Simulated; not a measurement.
# Cr2Si6Pr2, PBE: a self-consistent calculation at fixed positions

Program: an electronic-structure code (development build), plane waves with its own PAW datasets. The cell is a known structure type with other elements put in, at an estimated volume. It was generated, and needn't be a real material.

## Input

Lengths are in Å, energies in eV and positions fractional. Keys for the starting density, mixing and convergence are left out.

```yaml
crystal:
  lattice:
    - [-4.0838973, 0.0, 0.0]
    - [0.0, -4.01973705, 0.0]
    - [0.0, 2.00986803, 10.67211023]
  atoms:
    - { symbol: Cr, position: [0.5, 0.6141, 0.2282] }
    - { symbol: Si, position: [0.0, 0.5621, 0.1242] }
    - { symbol: Pr, position: [0.0, 0.1664, 0.3328] }
    - { symbol: Si, position: [0.5, 0.0585, 0.117] }
    - { symbol: Si, position: [0.5, 0.2855, 0.571] }
    - { symbol: Cr, position: [0.5, 0.3935, 0.787] }
    - { symbol: Si, position: [0.5, 0.724, 0.448] }
    - { symbol: Pr, position: [0.0, 0.8275, 0.655] }
    - { symbol: Si, position: [0.0, 0.4457, 0.8914] }
    - { symbol: Si, position: [0.5, 0.9398, 0.8796] }
kpoints:
  mp_grid: { grid: [5, 5, 2], shift: [0.5, 0.0, 0.0] }
magnetization:
  spin_polarized: true
scf:
  occupations: { method: fermi_dirac }
hamiltonian:
  pseudopotentials: { kind: paw }
  xc: pbe
basis:
  ecutwfc: 420
```

## Result

- Free energy: -24441.8669 eV per cell, -2444.1867 eV per atom (its zero depends on the PAW datasets)
- Energy extrapolated to zero smearing: -24441.5977 eV per cell
- Valence electrons: 78
- k-points at the start of the run: 18
- Spin: collinear
- Total spin moment of the cell: about 5.9 μB

Electrons near each atom are the smooth valence density's integral over a sphere (radii in Å: Cr 1.40, Si 1.40, Pr 1.40). The spheres may overlap, only waves up to 11 Å⁻¹ are summed, and the values aren't ionic charges. The spin moments are the program's own, from other spheres that don't overlap.

| Atom | Electrons | Spin moment, μB |
|---|---|---|
| Cr 1 | 14.00 | 1.07 |
| Si 2 | 3.56 | -0.01 |
| Pr 3 | 10.54 | 1.91 |
| Si 4 | 3.49 | -0.02 |
| Si 5 | 3.68 | -0.01 |
| Cr 6 | 14.10 | 0.33 |
| Si 7 | 3.65 | -0.01 |
| Pr 8 | 10.54 | 1.90 |
| Si 9 | 3.49 | 0.00 |
| Si 10 | 3.63 | 0.00 |

Long-wave Fourier components of the smooth valence density, as its integral over the cell times exp(-iG·r), in electrons:

| h k l | d, Å | Re | Im |
|---|---|---|---|
| 0 0 1 | 10.672 | -3.79 | -0.53 |
| 0 0 2 | 5.336 | -26.3 | 1.00 |
| 1 0 0 | 4.084 | -10.6 | 0.00 |
| 0 1 0 | 3.950 | -10.3 | 0.68 |
| 0 1 -1 | 3.950 | -10.3 | -0.68 |
| 1 0 1 | 3.814 | -8.56 | -0.53 |
| 1 0 -1 | 3.814 | -8.56 | 0.53 |
| 0 0 3 | 3.557 | -2.30 | 3.64 |
| 0 1 1 | 3.500 | -1.89 | -1.57 |
| 0 1 -2 | 3.500 | -1.89 | 1.57 |
| 1 0 2 | 3.243 | 11.1 | -2.02 |
| 1 0 -2 | 3.243 | 11.1 | 2.02 |
| 0 1 -3 | 2.926 | 21.8 | 1.31 |
| 0 1 2 | 2.926 | 21.8 | -1.30 |

This state isn't known to be the ground state. An open f shell has many self-consistent states, and a run often ends in a higher one.
